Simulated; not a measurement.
# Co2Pb2O2, PBE: a self-consistent calculation at fixed positions

Program: an electronic-structure code (development build), plane waves with its own PAW datasets. The cell is a known structure type with other elements put in, then strained and with its atoms displaced. It was generated, and needn't be a real material.

## Input

Lengths are in Å, energies in eV and positions fractional. Keys for the starting density, mixing and convergence are left out.

```yaml
crystal:
  lattice:
    - [3.93614, 0.010334, 0.008576]
    - [0.021645, 8.268211, 0.012478]
    - [0.007492, 0.005204, 3.42611]
  atoms:
    - { symbol: Co, position: [0.304207, 0.128487, 0.837046], spin: 3, spin_axis: [0.44838, 0.00253, 0.89384] }
    - { symbol: Co, position: [0.748555, 0.854637, 0.30984], spin: 3, spin_axis: [0.44603, -0.00018, -0.89502] }
    - { symbol: Pb, position: [0.316415, 0.322158, 0.321255] }
    - { symbol: Pb, position: [0.77458, 0.684631, 0.817649] }
    - { symbol: O, position: [0.242385, 0.947349, 0.269038] }
    - { symbol: O, position: [0.741926, 0.078989, 0.701287] }
kpoints:
  mp_grid: { grid: [5, 2, 5], shift: [0.0, 0.0, 0.0] }
magnetization:
  noncollinear: true
  spin_orbit: false
scf:
  occupations: { method: gaussian, width: 0.0549 }
hamiltonian:
  pseudopotentials: { kind: paw }
  xc: pbe
basis:
  ecutwfc: 420
```

## Result

- Free energy: -35192.7679 eV per cell, -5865.4613 eV per atom (its zero depends on the PAW datasets)
- Energy extrapolated to zero smearing: -35192.7648 eV per cell
- Valence electrons: 74
- k-points at the start of the run: 26
- Spin: spinor wavefunctions
- Total spin moment of the cell: about (1.5, 0.0, 0.9) μB

Electrons near each atom are the smooth valence density's integral over a sphere (radii in Å: Co 1.39, Pb 1.40, O 0.95). The spheres may overlap, only waves up to 11 Å⁻¹ are summed, and the values aren't ionic charges. The spin moments are the program's own, under a smooth weight round each atom that overlaps its neighbours', so an atom can show some of a neighbour's spin and they needn't add up to the total.

| Atom | Electrons | Spin moment (x, y, z), μB |
|---|---|---|
| Co 1 | 17.05 | 0.98, 0.00, 0.60 |
| Co 2 | 17.01 | 0.38, 0.00, 0.23 |
| Pb 3 | 12.17 | -0.02, 0.00, -0.01 |
| Pb 4 | 12.36 | -0.01, 0.00, -0.01 |
| O 5 | 5.49 | 0.14, 0.00, 0.09 |
| O 6 | 5.50 | 0.24, 0.00, 0.15 |

Long-wave Fourier components of the smooth valence density, as its integral over the cell times exp(-iG·r), in electrons:

| h k l | d, Å | Re | Im |
|---|---|---|---|
| 0 1 0 | 8.268 | 21.1 | 0.50 |
| 0 2 0 | 4.134 | -10.1 | -1.03 |
| 1 0 0 | 3.936 | -7.22 | 1.55 |
| 1 1 0 | 3.561 | -33.5 | 7.01 |
| 1 -1 0 | 3.547 | 29.1 | -8.62 |
| 0 0 1 | 3.426 | -0.17 | -1.18 |
| 0 1 1 | 3.168 | 8.42 | -2.09 |
| 0 1 -1 | 3.162 | -8.02 | -2.22 |
| 1 2 0 | 2.858 | -5.51 | -3.24 |
| 1 -2 0 | 2.843 | 8.15 | -5.68 |
| 0 3 0 | 2.756 | -4.62 | -4.73 |
| 0 2 1 | 2.642 | 34.5 | -12.7 |
| 0 2 -1 | 2.634 | -35.1 | -14.4 |
| 1 0 1 | 2.590 | 1.06 | -5.98 |

This state isn't known to be the ground state.
